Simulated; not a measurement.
# Eu2Zn2, PBE: a self-consistent calculation at fixed positions

Program: an electronic-structure code (development build), plane waves with its own PAW datasets. The cell matches entry 1524569 of the Crystallography Open Database, at 0.960 times its volume per atom.

## Input

Lengths are in Å, energies in eV and positions fractional. Keys for the starting density, mixing and convergence are left out.

```yaml
crystal:
  lattice:
    - [3.75687917, 0.0, 0.0]
    - [0.0, 7.51375835, 0.0]
    - [0.0, 0.0, 3.75687917]
  atoms:
    - { symbol: Eu, position: [0.0, 0.0, 0.0], spin: 7.0 }
    - { symbol: Eu, position: [0.0, 0.5, 0.0], spin: 7.0 }
    - { symbol: Zn, position: [0.5, 0.25, 0.5] }
    - { symbol: Zn, position: [0.5, 0.75, 0.5] }
kpoints:
  mp_grid: { grid: [5, 3, 5], shift: [0.0, 0.0, 0.0] }
magnetization:
  spin_polarized: true
scf:
  occupations: { method: fermi_dirac, width: 0.1436 }
hamiltonian:
  pseudopotentials: { kind: paw }
  xc: pbe
basis:
  ecutwfc: 420
```

## Result

- Free energy: -24172.3803 eV per cell, -6043.0951 eV per atom (its zero depends on the PAW datasets)
- Energy extrapolated to zero smearing: -24172.1901 eV per cell
- Valence electrons: 58
- k-points at the start of the run: 12
- Spin: collinear
- Total spin moment of the cell: about 14.1 μB

Electrons near each atom are the smooth valence density's integral over a sphere (radii in Å: Eu 1.40, Zn 1.40). The spheres may overlap, only waves up to 11 Å⁻¹ are summed, and the values aren't ionic charges. The spin moments are the program's own, from other spheres that don't overlap.

| Atom | Electrons | Spin moment, μB |
|---|---|---|
| Eu 1 | 14.78 | 6.76 |
| Eu 2 | 14.78 | 6.76 |
| Zn 3 | 11.14 | 0.03 |
| Zn 4 | 11.14 | 0.03 |

Long-wave Fourier components of the smooth valence density, as its integral over the cell times exp(-iG·r), in electrons:

| h k l | d, Å | Re | Im |
|---|---|---|---|
| 0 2 0 | 3.757 | 4.07 | 0.00 |
| 0 0 1 | 3.757 | 4.05 | 0.00 |
| 1 0 0 | 3.757 | 4.05 | 0.00 |
| 0 2 1 | 2.656 | 32.9 | 0.00 |
| 0 2 -1 | 2.656 | 32.9 | 0.00 |
| 1 2 0 | 2.656 | 32.9 | 0.00 |
| 1 -2 0 | 2.656 | 32.9 | 0.00 |
| 1 0 1 | 2.656 | 32.9 | 0.00 |
| 1 0 -1 | 2.656 | 32.9 | 0.00 |
| 1 2 1 | 2.169 | 0.23 | 0.00 |
| 1 2 -1 | 2.169 | 0.23 | 0.00 |
| 1 -2 1 | 2.169 | 0.23 | 0.00 |
| 1 -2 -1 | 2.169 | 0.23 | 0.00 |
| 0 4 0 | 1.878 | 22.9 | 0.00 |

This state isn't known to be the ground state.
